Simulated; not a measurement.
# Ni2Se2Tl, revPBE with spin-orbit coupling: a self-consistent calculation at fixed positions

Program: an electronic-structure code (development build), plane waves with its own PAW datasets. The cell matches entry 1538748 of the Crystallography Open Database, at 0.996 times its volume per atom.

## Input

Lengths are in Å, energies in eV and positions fractional. Keys for the starting density, mixing and convergence are left out.

```yaml
crystal:
  lattice:
    - [0.0, 3.860943, 0.0]
    - [3.860943, 0.0, 0.0]
    - [1.930471, 1.930471, -6.696229]
  atoms:
    - { symbol: Ni, position: [0.75, 0.25, 0.5], spin: 2, spin_axis: [0.26696, 0.26696, -0.926] }
    - { symbol: Ni, position: [0.25, 0.75, 0.5], spin: 2, spin_axis: [0.26696, 0.26696, -0.926] }
    - { symbol: Se, position: [0.36, 0.36, 0.28] }
    - { symbol: Se, position: [0.64, 0.64, 0.72] }
    - { symbol: Tl, position: [0.0, 0.0, 0.0] }
kpoints:
  mp_grid: { grid: [5, 5, 3], shift: [0.5, 0.5, 0.5] }
magnetization:
  noncollinear: true
  spin_orbit: true
scf:
  occupations: { method: fermi_dirac }
hamiltonian:
  pseudopotentials: { kind: paw_fr }
  xc: revpbe
basis:
  ecutwfc: 420
```

## Result

- Free energy: -34125.9917 eV per cell, -6825.1983 eV per atom (its zero depends on the PAW datasets)
- Energy extrapolated to zero smearing: -34125.8904 eV per cell
- Valence electrons: 81
- k-points at the start of the run: 24
- Spin: spinor wavefunctions
- Total spin moment of the cell: about (0.1, 0.1, -0.7) μB

Electrons near each atom are the smooth valence density's integral over a sphere (radii in Å: Ni 1.38, Se 1.40, Tl 1.40). The spheres may overlap, only waves up to 11 Å⁻¹ are summed, and the values aren't ionic charges. The spin moments are the program's own, under a smooth weight round each atom that overlaps its neighbours', so an atom can show some of a neighbour's spin and they needn't add up to the total.

| Atom | Electrons | Spin moment (x, y, z), μB |
|---|---|---|
| Ni 1 | 17.66 | 0.05, 0.05, -0.26 |
| Ni 2 | 17.66 | 0.05, 0.05, -0.26 |
| Se 3 | 15.10 | 0.01, 0.01, -0.04 |
| Se 4 | 15.10 | 0.01, 0.01, -0.04 |
| Tl 5 | 11.20 | 0.00, 0.00, -0.01 |

Long-wave Fourier components of the smooth valence density, as the integral over the cell of the density times exp(-iG·r), in electrons:

| h k l | d, Å | Re | Im |
|---|---|---|---|
| 0 0 1 | 6.696 | -28.0 | 0.00 |
| 0 1 0 | 3.710 | -7.22 | 0.00 |
| 1 0 0 | 3.710 | -7.22 | 0.00 |
| 0 1 1 | 3.710 | -7.22 | 0.00 |
| 1 0 1 | 3.710 | -7.22 | 0.00 |
| 0 0 2 | 3.348 | 14.7 | 0.00 |
| 0 1 -1 | 2.920 | 25.3 | 0.00 |
| 1 0 -1 | 2.920 | 25.3 | 0.00 |
| 0 1 2 | 2.920 | 25.3 | 0.00 |
| 1 0 2 | 2.920 | 25.3 | 0.00 |
| 1 -1 0 | 2.730 | 0.67 | 0.00 |
| 1 1 1 | 2.730 | 0.67 | 0.00 |
| 1 1 0 | 2.528 | 26.8 | 0.00 |
| 1 -1 1 | 2.528 | 26.8 | 0.00 |

This state isn't known to be the ground state.
